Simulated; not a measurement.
# GdPd2Al3, r2SCAN: a self-consistent calculation at fixed positions

Program: an electronic-structure code (development build), plane waves with its own PAW datasets. The cell matches entry 1523411 of the Crystallography Open Database, at 0.990 times its volume per atom.

## Input

Lengths are in Å, energies in eV and positions fractional. Keys for the starting density, mixing and convergence are left out.

```yaml
crystal:
  lattice:
    - [5.374374, 0.0, 0.0]
    - [-2.687187, 4.654349, 0.0]
    - [0.0, 0.0, 4.18008]
  atoms:
    - { symbol: Gd, position: [0.0, 0.0, 0.0] }
    - { symbol: Pd, position: [0.3333, 0.6667, 0.0] }
    - { symbol: Pd, position: [0.6666, 0.3333, 0.0] }
    - { symbol: Al, position: [0.5, 0.0, 0.5] }
    - { symbol: Al, position: [0.5, 0.5, 0.5] }
    - { symbol: Al, position: [0.0, 0.5, 0.5] }
kpoints:
  mp_grid: { grid: [4, 4, 4], shift: [0.0, 0.0, 0.0] }
magnetization:
  spin_polarized: false
scf:
  occupations: { method: gaussian, width: 0.0132 }
  lower_state_search: "off"
hamiltonian:
  pseudopotentials: { kind: paw }
  xc: r2scan
basis:
  ecutwfc: 500
```

## Result

- Free energy: -24935.8587 eV per cell, -4155.9765 eV per atom (its zero depends on the PAW datasets)
- Energy extrapolated to zero smearing: -24935.8581 eV per cell
- Valence electrons: 63
- k-points at the start of the run: 21
- Spin: not polarised

Electrons near each atom are the smooth valence density's integral over a sphere (radii in Å: Gd 1.40, Pd 1.40, Al 1.40). The spheres may overlap, only waves up to 11 Å⁻¹ are summed, and the values aren't ionic charges.

| Atom | Electrons |
|---|---|
| Gd 1 | 15.83 |
| Pd 2 | 17.55 |
| Pd 3 | 17.55 |
| Al 4 | 2.33 |
| Al 5 | 2.34 |
| Al 6 | 2.34 |

Long-wave Fourier components of the smooth valence density, as its integral over the cell times exp(-iG·r), in electrons:

| h k l | d, Å | Re | Im |
|---|---|---|---|
| 0 1 0 | 4.654 | -2.53 | 0.00 |
| 1 0 0 | 4.654 | -2.53 | 0.00 |
| 1 -1 0 | 4.654 | -2.53 | 0.00 |
| 0 0 1 | 4.180 | 37.9 | 0.00 |
| 0 1 1 | 3.110 | -0.56 | 0.00 |
| 0 1 -1 | 3.110 | -0.56 | 0.00 |
| 1 0 1 | 3.110 | -0.57 | 0.00 |
| 1 0 -1 | 3.110 | -0.57 | 0.00 |
| 1 -1 1 | 3.110 | -0.57 | 0.00 |
| 1 -1 -1 | 3.110 | -0.57 | 0.00 |
| 1 1 0 | 2.687 | 30.4 | 0.01 |
| 1 -2 0 | 2.687 | 30.4 | 0.01 |
| 2 -1 0 | 2.687 | 30.4 | 0.01 |
| 0 2 0 | 2.327 | -0.92 | 0.00 |

A later search on this cell and these settings reached a state 13 meV per atom lower, so the state above isn't the ground state.
